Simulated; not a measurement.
# Cu8Cd2Ho2, a composed functional: a self-consistent calculation at fixed positions

Program: an electronic-structure code (development build), plane waves with its own PAW datasets. The cell is a crystal's, with a point defect. It was generated, and needn't be a real material.

## Input

Lengths are in Å, energies in eV and positions fractional. Keys for the starting density, mixing and convergence are left out.

```yaml
crystal:
  lattice:
    - [-3.457803, -0.019222, 3.519304]
    - [3.464548, 0.041011, 3.526049]
    - [0.060233, 7.115203, 0.021788]
  atoms:
    - { symbol: Cu, position: [0.018128, 0.755045, 0.368814] }
    - { symbol: Cu, position: [0.504671, 0.240992, 0.868472] }
    - { symbol: Cu, position: [0.250512, 0.002263, 0.623222] }
    - { symbol: Cu, position: [0.752046, 0.504609, 0.130742] }
    - { symbol: Cu, position: [0.255599, 0.490974, 0.127058] }
    - { symbol: Cu, position: [0.755665, 0.987631, 0.636987] }
    - { symbol: Cu, position: [0.009791, 0.247181, 0.373024] }
    - { symbol: Cu, position: [0.495281, 0.752057, 0.873458] }
    - { symbol: Cd, position: [0.992136, 0.989337, 0.005797] }
    - { symbol: Ho, position: [0.500133, 0.494475, 0.498952] }
    - { symbol: Ho, position: [0.016032, 0.50253, 0.750456] }
    - { symbol: Cd, position: [0.497605, 0.005661, 0.251822] }
kpoints:
  mp_grid: { grid: [4, 4, 3], shift: [0.5, 0.5, 0.5] }
magnetization:
  spin_polarized: false
scf:
  occupations: { method: fermi_dirac }
  lower_state_search: "off"
hamiltonian:
  pseudopotentials: { kind: paw }
  xc: { exchange: { slater: 0.66, rpbe: 0.34 }, correlation: pbe }
basis:
  ecutwfc: 420
```

## Result

- Free energy: -90995.1083 eV per cell, -7582.9257 eV per atom (its zero depends on the PAW datasets)
- Energy extrapolated to zero smearing: -90994.4194 eV per cell
- Valence electrons: 234
- k-points at the start of the run: 24
- Spin: not polarised

Electrons near each atom are the smooth valence density's integral over a sphere (radii in Å: Cu 1.40, Cd 1.40, Ho 1.40). The spheres may overlap, only waves up to 11 Å⁻¹ are summed, and the values aren't ionic charges.

| Atom | Electrons |
|---|---|
| Cu 1 | 18.85 |
| Cu 2 | 18.85 |
| Cu 3 | 18.91 |
| Cu 4 | 18.79 |
| Cu 5 | 18.82 |
| Cu 6 | 18.86 |
| Cu 7 | 18.86 |
| Cu 8 | 18.86 |
| Cd 9 | 18.73 |
| Ho 10 | 19.04 |
| Ho 11 | 19.05 |
| Cd 12 | 18.73 |

Long-wave Fourier components of the smooth valence density, as its integral over the cell times exp(-iG·r), in electrons:

| h k l | d, Å | Re | Im |
|---|---|---|---|
| 0 0 1 | 7.114 | -0.62 | 0.04 |
| 0 1 0 | 4.942 | 1.09 | 0.84 |
| 1 0 0 | 4.933 | -0.07 | -4.16 |
| 0 1 1 | 4.091 | -14.0 | 16.4 |
| 1 0 -1 | 4.069 | -11.8 | 18.5 |
| 1 0 1 | 4.039 | -14.5 | -11.5 |
| 0 1 -1 | 4.028 | -11.5 | -13.7 |
| 0 0 2 | 3.557 | -6.76 | -0.34 |
| 1 1 0 | 3.523 | -0.50 | 4.14 |
| 1 -1 0 | 3.461 | 1.63 | -0.37 |
| 1 1 1 | 3.165 | -3.79 | 0.56 |
| 1 1 -1 | 3.149 | 1.31 | 4.18 |
| 1 -1 -1 | 3.133 | 1.59 | 3.29 |
| 1 -1 1 | 3.091 | -4.31 | -0.21 |

This state isn't known to be the ground state.
